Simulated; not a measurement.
# TlYb, r2SCAN: a self-consistent calculation at fixed positions

Program: an electronic-structure code (development build), plane waves with its own PAW datasets. The cell is a known structure type with other elements put in, at an estimated volume. It was generated, and needn't be a real material.

## Input

Lengths are in Å, energies in eV and positions fractional. Keys for the starting density, mixing and convergence are left out.

```yaml
crystal:
  lattice:
    - [3.827037, 0.0, 0.0]
    - [0.0, 3.827037, 0.0]
    - [0.0, 0.0, 3.827037]
  atoms:
    - { symbol: Tl, position: [0.0, 0.0, 0.0] }
    - { symbol: Yb, position: [0.5, 0.5, 0.5] }
kpoints:
  mp_grid: { grid: [5, 5, 5], shift: [0.0, 0.0, 0.0] }
magnetization:
  spin_polarized: false
scf:
  occupations: { method: fermi_dirac }
  lower_state_search: "off"
hamiltonian:
  pseudopotentials: { kind: paw }
  xc: r2scan
basis:
  ecutwfc: 500
```

## Result

- Free energy: -25265.4383 eV per cell, -12632.7191 eV per atom (its zero depends on the PAW datasets)
- Energy extrapolated to zero smearing: -25265.3843 eV per cell
- Valence electrons: 37
- k-points at the start of the run: 10
- Spin: not polarised

Electrons near each atom are the smooth valence density's integral over a sphere (radii in Å: Tl 1.40, Yb 1.40). The spheres may overlap, only waves up to 11 Å⁻¹ are summed, and the values aren't ionic charges.

| Atom | Electrons |
|---|---|
| Tl 1 | 11.39 |
| Yb 2 | 21.98 |

Long-wave Fourier components of the smooth valence density, as its integral over the cell times exp(-iG·r), in electrons:

| h k l | d, Å | Re | Im |
|---|---|---|---|
| 0 0 1 | 3.827 | -9.87 | 0.00 |
| 0 1 0 | 3.827 | -9.87 | 0.00 |
| 1 0 0 | 3.827 | -9.87 | 0.00 |
| 0 1 1 | 2.706 | 21.5 | 0.00 |
| 0 1 -1 | 2.706 | 21.5 | 0.00 |
| 1 0 1 | 2.706 | 21.5 | 0.00 |
| 1 0 -1 | 2.706 | 21.5 | 0.00 |
| 1 1 0 | 2.706 | 21.5 | 0.00 |
| 1 -1 0 | 2.706 | 21.5 | 0.00 |
| 1 1 1 | 2.209 | -8.78 | 0.00 |
| 1 1 -1 | 2.209 | -8.78 | 0.00 |
| 1 -1 1 | 2.209 | -8.78 | 0.00 |
| 1 -1 -1 | 2.209 | -8.78 | 0.00 |
| 0 0 2 | 1.913 | 14.9 | 0.00 |

This state isn't known to be the ground state.
